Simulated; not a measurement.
# Fe2O2Br2, a composed functional: a self-consistent calculation at fixed positions

Program: an electronic-structure code (development build), plane waves with its own PAW datasets. The cell is a known structure type with other elements put in, then strained and with its atoms displaced. It was generated, and needn't be a real material.

## Input

Lengths are in Å, energies in eV and positions fractional. Keys for the starting density, mixing and convergence are left out.

```yaml
crystal:
  lattice:
    - [3.852386, -0.039091, -0.013735]
    - [-0.082874, 8.590969, 0.017622]
    - [-0.012087, 0.007315, 3.591639]
  atoms:
    - { symbol: Fe, position: [0.010794, 0.087093, 0.5038], spin: 4.0 }
    - { symbol: Fe, position: [0.504225, 0.899916, 0.996861], spin: 4.0 }
    - { symbol: O, position: [0.994545, 0.918178, 0.98517], spin: 0.0 }
    - { symbol: O, position: [0.492584, 0.086761, 0.493437], spin: 0.0 }
    - { symbol: Br, position: [0.003981, 0.299298, 4.7e-05], spin: 0.0 }
    - { symbol: Br, position: [0.494253, 0.702112, 0.509674], spin: 0.0 }
kpoints:
  mp_grid: { grid: [5, 2, 5], shift: [0, 0, 0] }
magnetization:
  spin_polarized: true
scf:
  occupations: { method: fermi_dirac, width: 0.0277 }
hamiltonian:
  pseudopotentials: { kind: paw }
  xc:
    exchange: pbe
    correlation: pbe
    exx: { coeff: 0.411, omega: 0.111 }
basis:
  ecutwfc: 420
```

## Result

- Free energy: -15666.7221 eV per cell, -2611.1203 eV per atom (its zero depends on the PAW datasets)
- Energy extrapolated to zero smearing: -15666.7221 eV per cell
- Valence electrons: 58
- k-points at the start of the run: 26
- Spin: collinear
- Total spin moment of the cell: about 10.0 μB

Electrons near each atom are the smooth valence density's integral over a sphere (radii in Å: Fe 1.40, O 0.95, Br 1.40). The spheres may overlap, only waves up to 11 Å⁻¹ are summed, and the values aren't ionic charges. The spin moments are the program's own, from other spheres that don't overlap.

| Atom | Electrons | Spin moment, μB |
|---|---|---|
| Fe 1 | 15.35 | 3.96 |
| Fe 2 | 15.34 | 3.99 |
| O 3 | 5.75 | 0.35 |
| O 4 | 5.72 | 0.39 |
| Br 5 | 6.14 | 0.20 |
| Br 6 | 6.17 | 0.19 |

Long-wave Fourier components of the smooth valence density, as its integral over the cell times exp(-iG·r), in electrons:

| h k l | d, Å | Re | Im |
|---|---|---|---|
| 0 1 0 | 8.590 | 31.2 | 0.82 |
| 0 2 0 | 4.295 | 7.45 | 0.75 |
| 1 0 0 | 3.852 | -0.01 | -0.83 |
| 0 0 1 | 3.592 | 0.00 | 1.03 |
| 1 -1 0 | 3.541 | 1.35 | 14.8 |
| 1 1 0 | 3.489 | -0.22 | -15.5 |
| 0 1 1 | 3.318 | -1.02 | 11.8 |
| 0 1 -1 | 3.309 | 0.01 | 10.6 |
| 1 -2 0 | 2.896 | 3.17 | 9.24 |
| 0 3 0 | 2.863 | -0.28 | -0.58 |
| 1 2 0 | 2.840 | 0.62 | -9.54 |
| 0 2 1 | 2.761 | -1.75 | 29.8 |
| 0 2 -1 | 2.750 | -0.95 | 29.3 |
| 1 0 -1 | 2.636 | -7.93 | 0.88 |

This state isn't known to be the ground state.
